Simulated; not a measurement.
# Nd6Ga2, r2SCAN: a self-consistent calculation at fixed positions

Program: an electronic-structure code (development build), plane waves with its own PAW datasets. The cell is a slab in vacuum. It was generated, and needn't be a real material.

## Input

Lengths are in Å, energies in eV and positions fractional. Keys for the starting density, mixing and convergence are left out.

```yaml
crystal:
  lattice:
    - [6.707954, 0.0, 0.0]
    - [-0.018469, 5.436369, 0.0]
    - [0.0, 0.0, 18.077698]
  atoms:
    - { symbol: Nd, position: [0.005084, 0.242607, 0.107576] }
    - { symbol: Nd, position: [0.73882, 0.738489, 0.050788] }
    - { symbol: Nd, position: [0.500808, 0.243906, 0.109607] }
    - { symbol: Nd, position: [0.498632, 0.749201, 0.213207] }
    - { symbol: Nd, position: [0.750025, 0.258176, 0.269947] }
    - { symbol: Nd, position: [0.999886, 0.746217, 0.213684] }
    - { symbol: Ga, position: [0.241695, 0.252688, 0.267993] }
    - { symbol: Ga, position: [0.240248, 0.754954, 0.051657] }
kpoints:
  mp_grid: { grid: [3, 4, 1], shift: [0.5, 0.5, 0.0] }
magnetization:
  spin_polarized: false
scf:
  occupations: { method: fermi_dirac, width: 0.0959 }
  lower_state_search: standard
hamiltonian:
  pseudopotentials: { kind: paw }
  xc: r2scan
basis:
  ecutwfc: 500
```

## Result

- Free energy: -51632.8583 eV per cell, -6454.1073 eV per atom (its zero depends on the PAW datasets)
- Energy extrapolated to zero smearing: -51632.0655 eV per cell
- Valence electrons: 110
- k-points at the start of the run: 6
- Spin: not polarised

Electrons near each atom are the smooth valence density's integral over a sphere (radii in Å: Nd 1.40, Ga 1.40). The spheres may overlap, only waves up to 11 Å⁻¹ are summed, and the values aren't ionic charges.

| Atom | Electrons |
|---|---|
| Nd 1 | 11.62 |
| Nd 2 | 11.59 |
| Nd 3 | 11.63 |
| Nd 4 | 11.63 |
| Nd 5 | 11.60 |
| Nd 6 | 11.63 |
| Ga 7 | 11.86 |
| Ga 8 | 11.84 |

Long-wave Fourier components of the smooth valence density, as its integral over the cell times exp(-iG·r), in electrons:

| h k l | d, Å | Re | Im |
|---|---|---|---|
| 0 0 1 | 18.078 | 49.4 | -78.5 |
| 0 0 2 | 9.039 | -21.9 | -45.3 |
| 1 0 0 | 6.708 | 0.54 | -1.20 |
| 1 0 1 | 6.289 | -0.93 | -1.19 |
| 1 0 -1 | 6.289 | 0.73 | -0.22 |
| 0 0 3 | 6.026 | -3.98 | -0.05 |
| 0 1 0 | 5.436 | -0.55 | -0.01 |
| 1 0 2 | 5.387 | -0.90 | 0.34 |
| 1 0 -2 | 5.387 | 0.12 | -0.26 |
| 0 1 1 | 5.206 | -7.18 | 12.3 |
| 0 1 -1 | 5.206 | 7.85 | 11.1 |
| 0 1 2 | 4.659 | 7.75 | 14.7 |
| 0 1 -2 | 4.659 | -6.10 | 15.9 |
| 0 0 4 | 4.519 | 17.8 | -21.2 |

This state isn't known to be the ground state.
